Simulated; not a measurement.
# P8Zn4, LDA: a self-consistent calculation at fixed positions

Program: an electronic-structure code (development build), plane waves with its own PAW datasets. The cell is a known structure type with other elements put in, at an estimated volume, with no exact symmetry. It was generated, and needn't be a real material.

## Input

Lengths are in Å, energies in eV and positions fractional. Keys for the starting density, mixing and convergence are left out.

```yaml
crystal:
  lattice:
    - [9.37236112, 0.00037758, 0.02098131]
    - [0.00020667, 5.11780931, 0.00958249]
    - [0.01095865, 0.00916318, 4.90754506]
  atoms:
    - { symbol: P, position: [0.992097, 0.271786, 0.926606] }
    - { symbol: P, position: [0.009401, 0.721487, 0.439733] }
    - { symbol: P, position: [0.501463, 0.760707, 0.432284] }
    - { symbol: P, position: [0.489223, 0.233865, 0.938214] }
    - { symbol: P, position: [0.114932, 0.440093, 0.586781] }
    - { symbol: P, position: [0.877508, 0.548257, 0.08935] }
    - { symbol: P, position: [0.380822, 0.944313, 0.076317] }
    - { symbol: P, position: [0.624911, 0.04757, 0.582751] }
    - { symbol: Zn, position: [0.152686, 0.1078, 0.255188] }
    - { symbol: Zn, position: [0.847946, 0.88116, 0.761705] }
    - { symbol: Zn, position: [0.344741, 0.596589, 0.760241] }
    - { symbol: Zn, position: [0.654516, 0.397684, 0.265976] }
kpoints:
  mp_grid: { grid: [2, 4, 4], shift: [0.5, 0.0, 0.0] }
magnetization:
  spin_polarized: false
scf:
  occupations: { method: cold, width: 0.142 }
  lower_state_search: "off"
hamiltonian:
  pseudopotentials: { kind: paw }
  xc: lda
basis:
  ecutwfc: 420
```

## Result

- Free energy: -18793.3445 eV per cell, -1566.1120 eV per atom (its zero depends on the PAW datasets)
- Energy extrapolated to zero smearing: -18793.3445 eV per cell
- Valence electrons: 88
- k-points at the start of the run: 16
- Spin: not polarised

Electrons near each atom are the smooth valence density's integral over a sphere (radii in Å: P 1.39, Zn 1.40). The spheres may overlap, only waves up to 11 Å⁻¹ are summed, and the values aren't ionic charges.

| Atom | Electrons |
|---|---|
| P 1 | 5.07 |
| P 2 | 5.09 |
| P 3 | 4.93 |
| P 4 | 5.00 |
| P 5 | 5.16 |
| P 6 | 5.02 |
| P 7 | 5.04 |
| P 8 | 4.86 |
| Zn 9 | 11.40 |
| Zn 10 | 11.46 |
| Zn 11 | 11.46 |
| Zn 12 | 11.45 |

Long-wave Fourier components of the smooth valence density, as its integral over the cell times exp(-iG·r), in electrons:

| h k l | d, Å | Re | Im |
|---|---|---|---|
| 1 0 0 | 9.372 | 0.43 | -0.08 |
| 0 1 0 | 5.118 | -1.60 | 0.15 |
| 0 0 1 | 4.907 | 0.03 | 0.22 |
| 2 0 0 | 4.686 | -0.46 | 0.33 |
| 1 1 0 | 4.492 | 6.75 | -0.08 |
| 1 -1 0 | 4.492 | 8.62 | -0.41 |
| 1 0 1 | 4.356 | 0.34 | -0.22 |
| 1 0 -1 | 4.340 | -0.17 | -0.94 |
| 0 1 1 | 3.549 | -16.6 | -4.94 |
| 0 1 -1 | 3.535 | 18.0 | -4.01 |
| 2 1 0 | 3.456 | -22.8 | -0.65 |
| 2 -1 0 | 3.456 | 23.3 | -0.47 |
| 2 0 1 | 3.397 | -29.7 | 10.9 |
| 2 0 -1 | 3.382 | 29.4 | 10.6 |

This state isn't known to be the ground state.
